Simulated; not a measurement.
# I2Se3, PBE with spin-orbit coupling: a self-consistent calculation at fixed positions

Program: an electronic-structure code (development build), plane waves with its own PAW datasets. The cell is a known structure type with other elements put in, at an estimated volume. It was generated, and needn't be a real material.

## Input

Lengths are in Å, energies in eV and positions fractional. Keys for the starting density, mixing and convergence are left out.

```yaml
crystal:
  lattice:
    - [4.257809, 0.0, 0.0]
    - [-2.128905, 3.687373, 0.0]
    - [-2.128905, 1.229124, 10.005021]
  atoms:
    - { symbol: I, position: [0.6, 0.4, 0.8] }
    - { symbol: I, position: [0.4, 0.6, 0.2] }
    - { symbol: Se, position: [0.789, 0.211, 0.367] }
    - { symbol: Se, position: [0.211, 0.789, 0.633] }
    - { symbol: Se, position: [0.0, 0.0, 0.0] }
kpoints:
  mp_grid: { grid: [5, 5, 2], shift: [0.0, 0.0, 0.5] }
magnetization:
  noncollinear: true
  spin_orbit: true
scf:
  occupations: { method: fermi_dirac }
hamiltonian:
  pseudopotentials: { kind: paw_fr }
  xc: pbe
basis:
  ecutwfc: 420
```

## Result

- Free energy: -31436.7511 eV per cell, -6287.3502 eV per atom (its zero depends on the PAW datasets)
- Energy extrapolated to zero smearing: -31436.6635 eV per cell
- Valence electrons: 82
- k-points at the start of the run: 15
- Spin: spinor wavefunctions, with every site's spin moment under 0.01 μB

Electrons near each atom are the smooth valence density's integral over a sphere (radii in Å: I 1.40, Se 1.40). The spheres may overlap, only waves up to 11 Å⁻¹ are summed, and the values aren't ionic charges.

| Atom | Electrons |
|---|---|
| I 1 | 14.88 |
| I 2 | 14.88 |
| Se 3 | 14.66 |
| Se 4 | 14.66 |
| Se 5 | 14.67 |

Long-wave Fourier components of the smooth valence density, as its integral over the cell times exp(-iG·r), in electrons:

| h k l | d, Å | Re | Im |
|---|---|---|---|
| 0 0 1 | 10.005 | 4.64 | 0.00 |
| 0 0 2 | 5.003 | -11.1 | 0.00 |
| 0 1 0 | 3.660 | -0.82 | 0.00 |
| 1 -1 -1 | 3.660 | -0.82 | 0.00 |
| 1 0 0 | 3.660 | -0.82 | 0.00 |
| 1 -1 0 | 3.581 | -2.07 | 0.00 |
| 0 1 1 | 3.581 | -2.07 | 0.00 |
| 1 0 -1 | 3.581 | -2.07 | 0.00 |
| 0 0 3 | 3.335 | 12.4 | 0.00 |
| 0 1 -1 | 3.309 | 6.71 | 0.00 |
| 1 -1 -2 | 3.309 | 6.71 | 0.00 |
| 1 0 1 | 3.309 | 6.71 | 0.00 |
| 0 1 2 | 3.142 | 52.9 | 0.00 |
| 1 0 -2 | 3.142 | 52.9 | 0.00 |

This state isn't known to be the ground state.
